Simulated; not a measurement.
# Cr4S6Be, a composed functional: a self-consistent calculation at fixed positions

Program: an electronic-structure code (development build), plane waves with its own PAW datasets. The cell is a crystal's, with a point defect. It was generated, and needn't be a real material.

## Input

Lengths are in Å, energies in eV and positions fractional. Keys for the starting density, mixing and convergence are left out.

```yaml
crystal:
  lattice:
    - [2.901898, 4.964439, 0.128125]
    - [-3.093151, 5.074859, 0.007925]
    - [-2.916711, 1.802063, 5.370654]
  atoms:
    - { symbol: Cr, position: [0.479629, 0.046716, 0.476939] }
    - { symbol: Cr, position: [0.985226, 0.041905, 0.017731] }
    - { symbol: Cr, position: [0.284318, 0.346223, 0.014052] }
    - { symbol: Cr, position: [0.62103, 0.639967, 0.056657] }
    - { symbol: S, position: [0.600829, 0.147148, 0.777855] }
    - { symbol: S, position: [0.262734, 0.847091, 0.759774] }
    - { symbol: S, position: [0.905713, 0.494108, 0.735243] }
    - { symbol: S, position: [0.431506, 0.785968, 0.278071] }
    - { symbol: S, position: [0.733483, 0.186481, 0.217998] }
    - { symbol: S, position: [0.084505, 0.498997, 0.277944] }
    - { symbol: Be, position: [0.173044, 0.657244, 0.455482] }
kpoints:
  mp_grid: { grid: [4, 4, 4], shift: [0.5, 0.0, 0.5] }
magnetization:
  spin_polarized: false
scf:
  occupations: { method: gaussian, width: 0.0436 }
  lower_state_search: "off"
hamiltonian:
  pseudopotentials: { kind: paw }
  xc:
    exchange: { pbe: { weight: 1.0, kappa: 1.009, mu: 0.1278 } }
    correlation: lyp
basis:
  ecutwfc: 420
```

## Result

- Free energy: -18792.5993 eV per cell, -1708.4181 eV per atom (its zero depends on the PAW datasets)
- Energy extrapolated to zero smearing: -18792.5917 eV per cell
- Valence electrons: 94
- k-points at the start of the run: 32
- Spin: not polarised

Electrons near each atom are the smooth valence density's integral over a sphere (radii in Å: Cr 1.40, S 1.32, Be 1.31). The spheres may overlap, only waves up to 11 Å⁻¹ are summed, and the values aren't ionic charges.

| Atom | Electrons |
|---|---|
| Cr 1 | 13.71 |
| Cr 2 | 14.02 |
| Cr 3 | 13.52 |
| Cr 4 | 14.07 |
| S 5 | 5.37 |
| S 6 | 5.48 |
| S 7 | 5.45 |
| S 8 | 5.74 |
| S 9 | 5.88 |
| S 10 | 5.62 |
| Be 11 | 2.20 |

Long-wave Fourier components of the smooth valence density, as its integral over the cell times exp(-iG·r), in electrons:

| h k l | d, Å | Re | Im |
|---|---|---|---|
| 0 0 1 | 5.403 | 22.2 | -8.62 |
| 0 1 1 | 4.947 | -9.00 | -0.71 |
| 1 0 0 | 4.897 | -11.4 | -3.87 |
| 1 1 0 | 4.754 | -7.48 | -3.13 |
| 0 1 0 | 4.439 | 6.73 | -5.95 |
| 1 1 1 | 4.320 | 13.0 | -5.29 |
| 1 0 -1 | 4.198 | 9.66 | -2.69 |
| 1 0 1 | 3.241 | 10.7 | 3.73 |
| 0 1 2 | 3.170 | 10.3 | -1.77 |
| 1 1 -1 | 3.109 | 14.4 | -4.92 |
| 1 -1 -1 | 2.994 | 26.8 | 15.4 |
| 1 2 1 | 2.968 | 28.8 | -4.70 |
| 2 1 0 | 2.873 | 25.2 | 9.95 |
| 0 1 -1 | 2.783 | -10.3 | -3.47 |

This state isn't known to be the ground state.
